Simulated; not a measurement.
# S8SnMo6Nb, PBE: a self-consistent calculation at fixed positions

Program: an electronic-structure code (development build), plane waves with its own PAW datasets. The cell is a crystal's, with a point defect. It was generated, and needn't be a real material.

## Input

Lengths are in Å, energies in eV and positions fractional. Keys for the starting density, mixing and convergence are left out.

```yaml
crystal:
  lattice:
    - [6.624166, -0.002031, 0.013959]
    - [0.032658, 6.440472, 0.078258]
    - [0.048636, 0.111723, 6.616047]
  atoms:
    - { symbol: S, position: [0.380908, 0.133847, 0.73706] }
    - { symbol: S, position: [0.744374, 0.388763, 0.110219] }
    - { symbol: S, position: [0.129773, 0.752081, 0.39512] }
    - { symbol: S, position: [0.620163, 0.873686, 0.268218] }
    - { symbol: S, position: [0.274299, 0.624768, 0.868433] }
    - { symbol: S, position: [0.859422, 0.258557, 0.628506] }
    - { symbol: S, position: [0.243719, 0.232517, 0.235794] }
    - { symbol: S, position: [0.759982, 0.759438, 0.761241] }
    - { symbol: Sn, position: [0.008433, 0.001954, 0.984352] }
    - { symbol: Mo, position: [0.217109, 0.415259, 0.551075] }
    - { symbol: Mo, position: [0.548881, 0.235206, 0.419866] }
    - { symbol: Mo, position: [0.426829, 0.571028, 0.23603] }
    - { symbol: Mo, position: [0.758594, 0.594816, 0.443507] }
    - { symbol: Mo, position: [0.439601, 0.772047, 0.591231] }
    - { symbol: Mo, position: [0.583415, 0.446043, 0.775943] }
    - { symbol: Nb, position: [0.098974, 0.367458, 0.957456] }
kpoints:
  mp_grid: { grid: [3, 3, 3], shift: [0.0, 0.0, 0.5] }
magnetization:
  spin_polarized: false
scf:
  occupations: { method: methfessel_paxton, width: 0.0347 }
  lower_state_search: "off"
hamiltonian:
  pseudopotentials: { kind: paw }
  xc: pbe
basis:
  ecutwfc: 420
```

## Result

- Free energy: -47535.1048 eV per cell, -2970.9440 eV per atom (its zero depends on the PAW datasets)
- Energy extrapolated to zero smearing: -47535.1044 eV per cell
- Valence electrons: 159
- k-points at the start of the run: 14
- Spin: not polarised

Electrons near each atom are the smooth valence density's integral over a sphere (radii in Å: S 1.32, Sn 1.40, Mo 1.40, Nb 1.40). The spheres may overlap, only waves up to 11 Å⁻¹ are summed, and the values aren't ionic charges.

| Atom | Electrons |
|---|---|
| S 1 | 5.60 |
| S 2 | 5.53 |
| S 3 | 5.48 |
| S 4 | 5.63 |
| S 5 | 6.02 |
| S 6 | 5.54 |
| S 7 | 5.79 |
| S 8 | 5.61 |
| Sn 9 | 12.25 |
| Mo 10 | 13.05 |
| Mo 11 | 13.01 |
| Mo 12 | 13.05 |
| Mo 13 | 13.09 |
| Mo 14 | 13.14 |
| Mo 15 | 13.16 |
| Nb 16 | 12.05 |

Long-wave Fourier components of the smooth valence density, as its integral over the cell times exp(-iG·r), in electrons:

| h k l | d, Å | Re | Im |
|---|---|---|---|
| 1 0 0 | 6.624 | -21.3 | -6.72 |
| 0 0 1 | 6.614 | -18.5 | 5.42 |
| 0 1 0 | 6.438 | -35.3 | -6.30 |
| 1 0 1 | 4.702 | 27.8 | -1.28 |
| 0 1 1 | 4.682 | 14.5 | -9.23 |
| 1 0 -1 | 4.659 | 25.6 | -8.09 |
| 1 1 0 | 4.627 | 9.34 | -5.59 |
| 1 -1 0 | 4.606 | 19.7 | 9.20 |
| 0 1 -1 | 4.548 | 9.70 | -6.66 |
| 1 1 1 | 3.841 | 17.0 | -3.97 |
| 1 -1 -1 | 3.806 | 13.1 | 8.21 |
| 1 -1 1 | 3.755 | 8.93 | 6.12 |
| 1 1 -1 | 3.744 | 5.79 | -2.96 |
| 2 0 0 | 3.312 | 5.06 | -9.62 |

This state isn't known to be the ground state.
